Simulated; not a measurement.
# I4Bi4, PBEsol with spin-orbit coupling: a self-consistent calculation at fixed positions

Program: an electronic-structure code (development build), plane waves with its own PAW datasets. The cell is strained, with displaced atoms. It was generated, and needn't be a real material.

## Input

Lengths are in Å, energies in eV and positions fractional. Keys for the starting density, mixing and convergence are left out.

```yaml
crystal:
  lattice:
    - [0.081728, 4.554891, 0.001394]
    - [7.088427, -2.144744, 0.018847]
    - [3.164207, 0.056261, -10.180843]
  atoms:
    - { symbol: I, position: [0.861648, 0.715786, 0.615054] }
    - { symbol: I, position: [0.128799, 0.276816, 0.390237] }
    - { symbol: Bi, position: [0.19553, 0.398021, 0.716811] }
    - { symbol: Bi, position: [0.814953, 0.613892, 0.282298] }
    - { symbol: Bi, position: [0.821977, 0.649563, 0.982334] }
    - { symbol: Bi, position: [0.178142, 0.353038, 0.017163] }
    - { symbol: I, position: [0.533922, 0.072658, 0.780626] }
    - { symbol: I, position: [0.459355, 0.930036, 0.214297] }
kpoints:
  mp_grid: { grid: [4, 3, 2], shift: [0.5, 0.0, 0.5] }
magnetization:
  noncollinear: true
  spin_orbit: true
scf:
  occupations: { method: fermi_dirac, width: 0.1381 }
hamiltonian:
  pseudopotentials: { kind: paw_fr }
  xc: pbesol
basis:
  ecutwfc: 420
```

## Result

- Free energy: -78874.6664 eV per cell, -9859.3333 eV per atom (its zero depends on the PAW datasets)
- Energy extrapolated to zero smearing: -78874.6203 eV per cell
- Valence electrons: 128
- k-points at the start of the run: 12
- Spin: spinor wavefunctions, with every site's spin moment under 0.01 μB

Electrons near each atom are the smooth valence density's integral over a sphere (radii in Å: I 1.40, Bi 1.40). The spheres may overlap, only waves up to 11 Å⁻¹ are summed, and the values aren't ionic charges.

| Atom | Electrons |
|---|---|
| I 1 | 15.04 |
| I 2 | 15.03 |
| Bi 3 | 12.70 |
| Bi 4 | 12.69 |
| Bi 5 | 12.81 |
| Bi 6 | 12.82 |
| I 7 | 15.04 |
| I 8 | 15.04 |

Long-wave Fourier components of the smooth valence density, as the integral over the cell of the density times exp(-iG·r), in electrons:

| h k l | d, Å | Re | Im |
|---|---|---|---|
| 0 0 1 | 10.190 | 4.27 | 0.54 |
| 0 1 0 | 6.811 | -13.9 | 0.48 |
| 0 1 1 | 6.635 | 5.78 | -0.50 |
| 0 0 2 | 5.095 | -19.4 | -0.98 |
| 0 1 -1 | 5.021 | -7.15 | 1.56 |
| 0 1 2 | 4.815 | 1.18 | -0.91 |
| 1 0 0 | 4.364 | 9.21 | -0.28 |
| 1 -1 0 | 4.273 | 6.40 | -0.53 |
| 1 0 1 | 4.155 | -11.7 | -1.26 |
| 1 -1 -1 | 4.078 | -9.49 | -0.63 |
| 1 0 -1 | 3.882 | -8.84 | 0.65 |
| 1 -1 1 | 3.816 | -6.93 | -0.05 |
| 0 1 -2 | 3.603 | -36.2 | -1.07 |
| 0 2 1 | 3.560 | 20.7 | 2.03 |

This state isn't known to be the ground state.
